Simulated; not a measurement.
# Bi3Pt3, revPBE: a self-consistent calculation at fixed positions

Program: an electronic-structure code (development build), plane waves with its own PAW datasets. The cell is a known structure type with other elements put in, at an estimated volume, with no exact symmetry. It was generated, and needn't be a real material.

## Input

Lengths are in Å, energies in eV and positions fractional. Keys for the starting density, mixing and convergence are left out.

```yaml
crystal:
  lattice:
    - [2.85951699, 4.79520461, -0.0107817]
    - [-2.83936015, 4.78356734, -0.00902349]
    - [-0.00145466, -0.0094643, 4.61993028]
  atoms:
    - { symbol: Bi, position: [0.527219, 0.479627, 0.982665] }
    - { symbol: Bi, position: [0.485596, 0.989276, 0.044952] }
    - { symbol: Bi, position: [0.969518, 0.538629, 0.027349] }
    - { symbol: Pt, position: [0.996221, 0.981153, 0.925003] }
    - { symbol: Pt, position: [0.313477, 0.359796, 0.495036] }
    - { symbol: Pt, position: [0.698243, 0.650215, 0.488553] }
kpoints:
  mp_grid: { grid: [4, 4, 4], shift: [0.5, 0.5, 0.0] }
magnetization:
  spin_polarized: false
scf:
  occupations: { method: fermi_dirac }
  lower_state_search: "off"
hamiltonian:
  pseudopotentials: { kind: paw }
  xc: revpbe
basis:
  ecutwfc: 420
```

## Result

- Free energy: -74814.1892 eV per cell, -12469.0315 eV per atom (its zero depends on the PAW datasets)
- Energy extrapolated to zero smearing: -74814.1452 eV per cell
- Valence electrons: 99
- k-points at the start of the run: 32
- Spin: not polarised

Electrons near each atom are the smooth valence density's integral over a sphere (radii in Å: Bi 1.40, Pt 1.40). The spheres may overlap, only waves up to 11 Å⁻¹ are summed, and the values aren't ionic charges.

| Atom | Electrons |
|---|---|
| Bi 1 | 13.25 |
| Bi 2 | 13.21 |
| Bi 3 | 13.38 |
| Pt 4 | 17.06 |
| Pt 5 | 17.03 |
| Pt 6 | 17.19 |

Long-wave Fourier components of the smooth valence density, as its integral over the cell times exp(-iG·r), in electrons:

| h k l | d, Å | Re | Im |
|---|---|---|---|
| 1 0 0 | 4.907 | -7.04 | 3.81 |
| 0 1 0 | 4.889 | -14.3 | 4.36 |
| 1 1 0 | 4.789 | -11.8 | 1.46 |
| 0 0 1 | 4.620 | 16.4 | 1.21 |
| 1 0 -1 | 3.368 | 10.4 | -3.50 |
| 0 1 -1 | 3.360 | 16.1 | -1.83 |
| 1 0 1 | 3.359 | 10.9 | 8.19 |
| 0 1 1 | 3.355 | 17.0 | 6.58 |
| 1 1 -1 | 3.332 | 16.1 | -11.4 |
| 1 1 1 | 3.318 | 13.3 | 10.2 |
| 1 -1 0 | 2.849 | 23.1 | -6.59 |
| 2 1 0 | 2.790 | 22.6 | 1.90 |
| 1 2 0 | 2.781 | 22.5 | -3.64 |
| 2 0 0 | 2.453 | 13.2 | 2.73 |

This state isn't known to be the ground state.
